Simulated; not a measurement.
# La3Al, a composed functional: a self-consistent calculation at fixed positions

Program: an electronic-structure code (development build), plane waves with its own PAW datasets. The cell is a known structure type with other elements put in, at an estimated volume. It was generated, and needn't be a real material.

## Input

Lengths are in Å, energies in eV and positions fractional. Keys for the starting density, mixing and convergence are left out.

```yaml
crystal:
  lattice:
    - [5.381728, 0.0, 0.0]
    - [0.0, 5.381728, 0.0]
    - [0.0, 0.0, 5.381728]
  atoms:
    - { symbol: La, position: [0.0, 0.5, 0.5] }
    - { symbol: La, position: [0.5, 0.0, 0.5] }
    - { symbol: La, position: [0.5, 0.5, 0.0] }
    - { symbol: Al, position: [0.0, 0.0, 0.0] }
kpoints:
  mp_grid: { grid: [2, 2, 2], shift: [0, 0, 0] }
magnetization:
  spin_polarized: false
scf:
  occupations: { method: methfessel_paxton, width: 0.1076 }
hamiltonian:
  pseudopotentials: { kind: paw }
  xc:
    exchange: hjs_pbesol
    correlation: pbesol
    exx: { coeff: 0.275, omega: 0.204 }
basis:
  ecutwfc: 420
```

## Result

The hybrid ran on the mesh above. Its free energy and density were then corrected to a 4×4×4 mesh, by adding the change that a PBEsol run showed between the two meshes.

- Free energy: -19105.8679 eV per cell, -4776.4670 eV per atom (its zero depends on the PAW datasets)
- Valence electrons: 36
- k-points at the start of the run: 4
- Spin: not polarised

Electrons near each atom are the smooth valence density's integral over a sphere (radii in Å: La 1.40, Al 1.40). The spheres may overlap, only waves up to 11 Å⁻¹ are summed, and the values aren't ionic charges.

| Atom | Electrons |
|---|---|
| La 1 | 8.11 |
| La 2 | 8.11 |
| La 3 | 8.11 |
| Al 4 | 1.67 |

Long-wave Fourier components of the smooth valence density, as its integral over the cell times exp(-iG·r), in electrons:

| h k l | d, Å | Re | Im |
|---|---|---|---|
| 0 0 1 | 5.382 | -5.80 | 0.00 |
| 0 1 0 | 5.382 | -5.80 | 0.00 |
| 1 0 0 | 5.382 | -5.80 | 0.00 |
| 0 1 1 | 3.805 | -4.34 | 0.00 |
| 0 1 -1 | 3.805 | -4.34 | 0.00 |
| 1 0 1 | 3.805 | -4.34 | 0.00 |
| 1 0 -1 | 3.805 | -4.34 | 0.00 |
| 1 1 0 | 3.805 | -4.34 | 0.00 |
| 1 -1 0 | 3.805 | -4.34 | 0.00 |
| 1 1 1 | 3.107 | 12.8 | 0.00 |
| 1 1 -1 | 3.107 | 12.8 | 0.00 |
| 1 -1 1 | 3.107 | 12.8 | 0.00 |
| 1 -1 -1 | 3.107 | 12.8 | 0.00 |
| 0 0 2 | 2.691 | 9.75 | 0.00 |

This state isn't known to be the ground state.
